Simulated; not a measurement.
# SmOCl, a composed functional: a self-consistent calculation at fixed positions

Program: an electronic-structure code (development build), plane waves with its own PAW datasets. The system is an isolated atom, molecule or cluster in a periodic box.

## Input

Lengths are in Å, energies in eV and positions fractional. Keys for the starting density, mixing and convergence are left out.

```yaml
crystal:
  lattice:
    - [12.635229, 0.0, 0.0]
    - [0.0, 14.419524, 0.0]
    - [0.0, 0.0, 12.996003]
  atoms:
    - { symbol: Sm, position: [0.488896476, 0.518536768, 0.48655649], spin: 5 }
    - { symbol: O, position: [0.405017135, 0.645100325, 0.393773697] }
    - { symbol: Cl, position: [0.594982865, 0.354899675, 0.606226303] }
kpoints:
  mp_grid: { grid: [1, 1, 1], shift: [0, 0, 0] }
magnetization:
  spin_polarized: true
scf:
  occupations: { method: fermi_dirac }
hamiltonian:
  pseudopotentials: { kind: paw }
  xc:
    exchange: hjs_pbesol
    correlation: pbesol
    exx: { coeff: 0.342, omega: 0.294 }
basis:
  ecutwfc: 420
```

## Result

- Free energy: -9814.8072 eV per cell, -3271.6024 eV per atom (its zero depends on the PAW datasets)
- Energy extrapolated to zero smearing: -9814.8072 eV per cell
- Valence electrons: 29
- k-points at the start of the run: 1
- Spin: collinear
- Total spin moment of the cell: about 5.0 μB

Electrons near each atom are the smooth valence density's integral over a sphere (radii in Å: Sm 1.40, O 0.95, Cl 1.28). The spheres may overlap, only waves up to 11 Å⁻¹ are summed, and the values aren't ionic charges. The spin moments are the program's own, from other spheres that don't overlap.

| Atom | Electrons | Spin moment, μB |
|---|---|---|
| Sm 1 | 13.71 | 5.80 |
| O 2 | 5.35 | -0.93 |
| Cl 3 | 6.16 | -0.02 |

Long-wave Fourier components of the smooth valence density, as its integral over the cell times exp(-iG·r), in electrons:

| h k l | d, Å | Re | Im |
|---|---|---|---|
| 0 1 0 | 14.419 | -22.8 | 0.92 |
| 0 0 1 | 12.996 | -25.1 | -0.64 |
| 1 0 0 | 12.635 | -25.6 | -0.51 |
| 0 1 1 | 9.654 | 27.0 | -0.26 |
| 0 1 -1 | 9.654 | 13.5 | -1.96 |
| 1 1 0 | 9.503 | 26.7 | -0.43 |
| 1 -1 0 | 9.503 | 14.5 | 1.77 |
| 1 0 1 | 9.059 | 17.7 | 1.40 |
| 1 0 -1 | 9.059 | 27.2 | -0.16 |
| 1 1 1 | 7.671 | -25.7 | -0.30 |
| 1 1 -1 | 7.671 | -20.7 | 1.32 |
| 1 -1 1 | 7.671 | -5.60 | -2.97 |
| 1 -1 -1 | 7.671 | -22.2 | -0.95 |
| 0 2 0 | 7.210 | 9.85 | -2.47 |

A later search on this cell and these settings reached a state 29 meV per atom lower, so the state above isn't the ground state.
